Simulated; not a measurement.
# SnNiCo, r2SCAN0: a self-consistent calculation at fixed positions

Program: an electronic-structure code (development build), plane waves with its own PAW datasets. The cell is a known structure type with other elements put in, at an estimated volume. It was generated, and needn't be a real material.

## Input

Lengths are in Å, energies in eV and positions fractional. Keys for the starting density, mixing and convergence are left out.

```yaml
crystal:
  lattice:
    - [0.0, 2.950096, 2.950096]
    - [2.950096, 0.0, 2.950096]
    - [2.950096, 2.950096, 0.0]
  atoms:
    - { symbol: Sn, position: [0.25, 0.25, 0.25] }
    - { symbol: Ni, position: [0.0, 0.0, 0.0], spin: 2.0 }
    - { symbol: Co, position: [0.5, 0.5, 0.5], spin: 3.0 }
kpoints:
  mp_grid: { grid: [5, 5, 5], shift: [0, 0, 0] }
magnetization:
  spin_polarized: true
scf:
  occupations: { method: fermi_dirac }
hamiltonian:
  pseudopotentials: { kind: paw }
  xc: r2scan0
basis:
  ecutwfc: 500
```

## Result

- Free energy: -17008.9830 eV per cell, -5669.6610 eV per atom (its zero depends on the PAW datasets)
- Energy extrapolated to zero smearing: -17008.9796 eV per cell
- Valence electrons: 49
- k-points at the start of the run: 10
- Spin: collinear
- Total spin moment of the cell: about 2.7 μB

Electrons near each atom are the smooth valence density's integral over a sphere (radii in Å: Sn 1.40, Ni 1.38, Co 1.39). The spheres may overlap, only waves up to 11 Å⁻¹ are summed, and the values aren't ionic charges. The spin moments are the program's own, from other spheres that don't overlap.

| Atom | Electrons | Spin moment, μB |
|---|---|---|
| Sn 1 | 12.80 | -0.08 |
| Ni 2 | 17.57 | 0.94 |
| Co 3 | 16.50 | 1.90 |

Long-wave Fourier components of the smooth valence density, as the integral over the cell of the density times exp(-iG·r), in electrons:

| h k l | d, Å | Re | Im |
|---|---|---|---|
| 0 0 1 | 3.406 | 1.03 | -8.99 |
| 0 1 0 | 3.406 | 1.05 | -9.02 |
| 1 0 0 | 3.406 | 1.03 | -8.99 |
| 1 1 1 | 3.406 | 1.05 | 9.02 |
| 0 1 1 | 2.950 | 17.9 | 0.00 |
| 1 0 1 | 2.950 | 17.9 | 0.01 |
| 1 1 0 | 2.950 | 17.9 | 0.00 |
| 0 1 -1 | 2.086 | 26.3 | -0.01 |
| 1 0 -1 | 2.086 | 26.3 | 0.00 |
| 1 1 2 | 2.086 | 26.3 | 0.01 |
| 1 2 1 | 2.086 | 26.4 | 0.00 |
| 1 -1 0 | 2.086 | 26.3 | 0.01 |
| 2 1 1 | 2.086 | 26.3 | 0.01 |
| 0 1 2 | 1.779 | 0.82 | 4.36 |

This state isn't known to be the ground state.
